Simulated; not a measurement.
# Ta2O5, r2SCAN: a self-consistent calculation at fixed positions

Program: an electronic-structure code (development build), plane waves with its own PAW datasets. The cell is strained, with displaced atoms. It was generated, and needn't be a real material.

## Input

Lengths are in Å, energies in eV and positions fractional. Keys for the starting density, mixing and convergence are left out.

```yaml
crystal:
  lattice:
    - [2.65232777, 2.38795669, 0.00228404]
    - [2.65921569, -2.39561577, 0.01447887]
    - [1.84059148, 0.01175067, -5.71057142]
  atoms:
    - { symbol: Ta, position: [0.22602732, 0.21889893, 0.72598346] }
    - { symbol: Ta, position: [0.78667807, 0.78101463, 0.27245551] }
    - { symbol: O, position: [0.36402695, 0.01485358, 0.06395487] }
    - { symbol: O, position: [0.97044535, 0.64937528, 0.93182082] }
    - { symbol: O, position: [0.76716141, 0.42228468, 0.68148266] }
    - { symbol: O, position: [0.58214687, 0.22680236, 0.33384714] }
    - { symbol: O, position: [0.20258947, 0.79005898, 0.50137989] }
kpoints:
  mp_grid: { grid: [5, 5, 3], shift: [0.0, 0.0, 0.5] }
magnetization:
  spin_polarized: false
scf:
  occupations: { method: fermi_dirac }
  lower_state_search: "off"
hamiltonian:
  pseudopotentials: { kind: paw }
  xc: r2scan
basis:
  ecutwfc: 500
```

## Result

- Free energy: -22733.8670 eV per cell, -3247.6953 eV per atom (its zero depends on the PAW datasets)
- Energy extrapolated to zero smearing: -22733.8660 eV per cell
- Valence electrons: 56
- k-points at the start of the run: 38
- Spin: not polarised

Electrons near each atom are the smooth valence density's integral over a sphere (radii in Å: Ta 1.40, O 0.95). The spheres may overlap, only waves up to 11 Å⁻¹ are summed, and the values aren't ionic charges.

| Atom | Electrons |
|---|---|
| Ta 1 | 11.56 |
| Ta 2 | 11.58 |
| O 3 | 5.72 |
| O 4 | 5.72 |
| O 5 | 5.94 |
| O 6 | 5.95 |
| O 7 | 5.80 |

Long-wave Fourier components of the smooth valence density, as its integral over the cell times exp(-iG·r), in electrons:

| h k l | d, Å | Re | Im |
|---|---|---|---|
| 0 0 1 | 5.716 | -3.33 | 0.42 |
| 0 1 0 | 3.484 | 2.44 | 1.12 |
| 1 0 0 | 3.469 | 2.07 | -0.31 |
| 1 0 1 | 3.291 | 11.0 | 5.64 |
| 0 1 1 | 3.290 | 11.3 | -5.59 |
| 0 0 2 | 2.858 | -6.22 | 0.44 |
| 0 1 -1 | 2.736 | -6.30 | 8.38 |
| 1 0 -1 | 2.721 | -6.24 | -7.01 |
| 1 1 1 | 2.628 | -1.04 | -0.69 |
| 1 1 0 | 2.530 | -8.33 | 0.57 |
| 1 0 2 | 2.479 | -2.97 | -7.41 |
| 0 1 2 | 2.473 | -1.34 | 7.42 |
| 1 -1 0 | 2.392 | -1.97 | -15.0 |
| 1 1 2 | 2.267 | -3.65 | 0.33 |

This state isn't known to be the ground state.
